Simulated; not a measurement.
# Pd2SmAl3, a composed functional: a self-consistent calculation at fixed positions

Program: an electronic-structure code (development build), plane waves with its own PAW datasets. The cell matches entry 1522065 of the Crystallography Open Database, at 0.970 times its volume per atom.

## Input

Lengths are in Å, energies in eV and positions fractional. Keys for the starting density, mixing and convergence are left out.

```yaml
crystal:
  lattice:
    - [2.679272, 4.640633, 0.0]
    - [-2.679272, 4.640633, 0.0]
    - [0.0, 0.0, 4.157383]
  atoms:
    - { symbol: Pd, position: [0.3333, 0.3334, 0.0] }
    - { symbol: Pd, position: [0.6666, 0.6667, 0.0] }
    - { symbol: Sm, position: [0.0, 0.0, 0.0] }
    - { symbol: Al, position: [0.5, 0.5, 0.5] }
    - { symbol: Al, position: [0.5, 0.0, 0.5] }
    - { symbol: Al, position: [0.0, 0.5, 0.5] }
kpoints:
  mp_grid: { grid: [4, 4, 4], shift: [0.0, 0.0, 0.0] }
magnetization:
  spin_polarized: false
scf:
  occupations: { method: fermi_dirac, width: 0.1181 }
  lower_state_search: standard
hamiltonian:
  pseudopotentials: { kind: paw }
  xc: { exchange: r2scan, correlation: pbe }
basis:
  ecutwfc: 500
```

## Result

- Free energy: -23848.6736 eV per cell, -3974.7789 eV per atom (its zero depends on the PAW datasets)
- Energy extrapolated to zero smearing: -23848.5244 eV per cell
- Valence electrons: 61
- k-points at the start of the run: 36 (the crystal's symmetry wasn't imposed)
- Spin: not polarised

Electrons near each atom are the smooth valence density's integral over a sphere (radii in Å: Pd 1.40, Sm 1.40, Al 1.40). The spheres may overlap, only waves up to 11 Å⁻¹ are summed, and the values aren't ionic charges.

| Atom | Electrons |
|---|---|
| Pd 1 | 17.56 |
| Pd 2 | 17.56 |
| Sm 3 | 13.69 |
| Al 4 | 2.37 |
| Al 5 | 2.37 |
| Al 6 | 2.37 |

Long-wave Fourier components of the smooth valence density, as its integral over the cell times exp(-iG·r), in electrons:

| h k l | d, Å | Re | Im |
|---|---|---|---|
| 1 0 0 | 4.641 | -4.52 | 0.00 |
| 0 1 0 | 4.641 | -4.52 | 0.00 |
| 1 1 0 | 4.641 | -4.51 | 0.00 |
| 0 0 1 | 4.157 | 35.8 | 0.00 |
| 0 1 1 | 3.096 | -2.47 | 0.00 |
| 0 1 -1 | 3.096 | -2.48 | 0.00 |
| 1 0 1 | 3.096 | -2.47 | 0.00 |
| 1 0 -1 | 3.096 | -2.48 | 0.00 |
| 1 1 1 | 3.096 | -2.47 | 0.00 |
| 1 1 -1 | 3.096 | -2.47 | 0.00 |
| 1 -1 0 | 2.679 | 28.5 | 0.01 |
| 1 2 0 | 2.679 | 28.5 | -0.01 |
| 2 1 0 | 2.679 | 28.5 | 0.01 |
| 2 0 0 | 2.320 | -2.64 | -0.01 |

This state isn't known to be the ground state.
